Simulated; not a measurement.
# O8Cu2Al4, a composed functional +U: a self-consistent calculation at fixed positions

Program: an electronic-structure code (development build), plane waves with its own PAW datasets. The cell is strained, with displaced atoms. It was generated, and needn't be a real material.

## Input

Lengths are in Å, energies in eV and positions fractional. Keys for the starting density, mixing and convergence are left out.

```yaml
crystal:
  lattice:
    - [-0.003927, 4.122737, 4.110553]
    - [4.16789, -0.031519, 4.138145]
    - [4.182711, 4.16515, -0.04634]
  atoms:
    - { symbol: O, position: [0.373012, 0.372366, 0.384694] }
    - { symbol: O, position: [0.378634, 0.874008, 0.872909] }
    - { symbol: O, position: [0.372934, 0.373492, 0.881811] }
    - { symbol: O, position: [0.873444, 0.369885, 0.887741] }
    - { symbol: O, position: [0.872147, 0.37477, 0.378519] }
    - { symbol: O, position: [0.882317, 0.872399, 0.873405] }
    - { symbol: O, position: [0.373169, 0.868858, 0.38304] }
    - { symbol: O, position: [0.884117, 0.868698, 0.371067] }
    - { symbol: Cu, position: [0.001401, 0.998404, 0.992989] }
    - { symbol: Cu, position: [0.257944, 0.239436, 0.251725] }
    - { symbol: Al, position: [0.618449, 0.632368, 0.62294] }
    - { symbol: Al, position: [0.128322, 0.62305, 0.624811] }
    - { symbol: Al, position: [0.630486, 0.618134, 0.111804] }
    - { symbol: Al, position: [0.618997, 0.128493, 0.617127] }
kpoints:
  mp_grid: { grid: [4, 4, 4], shift: [0.5, 0.5, 0.0] }
magnetization:
  spin_polarized: false
scf:
  occupations: { method: fermi_dirac }
  lower_state_search: "off"
hamiltonian:
  pseudopotentials: { kind: paw }
  xc: { exchange: r2scan, correlation: pbesol }
  hubbard:
    projectors: all-electron-ortho-atomic
    sites: [{ species: Cu, l: d, u_eff: 2.56 }]
basis:
  ecutwfc: 500
```

## Result

- Free energy: -20007.8939 eV per cell, -1429.1353 eV per atom (its zero depends on the PAW datasets)
- Energy extrapolated to zero smearing: -20007.7367 eV per cell
- Valence electrons: 98
- k-points at the start of the run: 32
- Spin: not polarised

Electrons near each atom are the smooth valence density's integral over a sphere (radii in Å: O 0.95, Cu 1.40, Al 1.40). The spheres may overlap, only waves up to 11 Å⁻¹ are summed, and the values aren't ionic charges.

| Atom | Electrons |
|---|---|
| O 1 | 5.80 |
| O 2 | 5.80 |
| O 3 | 5.78 |
| O 4 | 5.79 |
| O 5 | 5.76 |
| O 6 | 5.79 |
| O 7 | 5.80 |
| O 8 | 5.77 |
| Cu 9 | 20.20 |
| Cu 10 | 20.01 |
| Al 11 | 2.50 |
| Al 12 | 2.54 |
| Al 13 | 2.49 |
| Al 14 | 2.48 |

Eigenvalues of the Hubbard occupation matrices (for one spin):

- Cu 9 3d: 0.81 0.93 0.94 0.99 0.99
- Cu 10 3d: 0.87 0.89 0.92 0.99 0.99

Long-wave Fourier components of the smooth valence density, as the integral over the cell of the density times exp(-iG·r), in electrons:

| h k l | d, Å | Re | Im |
|---|---|---|---|
| 0 0 1 | 4.845 | 14.6 | -14.1 |
| 0 1 0 | 4.822 | 15.7 | -14.5 |
| 1 0 0 | 4.779 | 14.3 | -15.4 |
| 1 1 1 | 4.773 | 14.8 | 15.4 |
| 0 1 1 | 4.177 | -0.25 | -0.05 |
| 1 0 1 | 4.159 | 0.76 | 1.52 |
| 1 1 0 | 4.147 | 0.47 | -0.23 |
| 0 1 -1 | 2.963 | 28.7 | -0.11 |
| 1 1 2 | 2.951 | 28.6 | 0.95 |
| 1 0 -1 | 2.950 | 28.6 | -0.38 |
| 1 -1 0 | 2.944 | 28.5 | -2.40 |
| 1 2 1 | 2.936 | 28.6 | 2.01 |
| 2 1 1 | 2.911 | 28.5 | 0.06 |
| 0 1 2 | 2.525 | 11.5 | 13.5 |

This state isn't known to be the ground state.
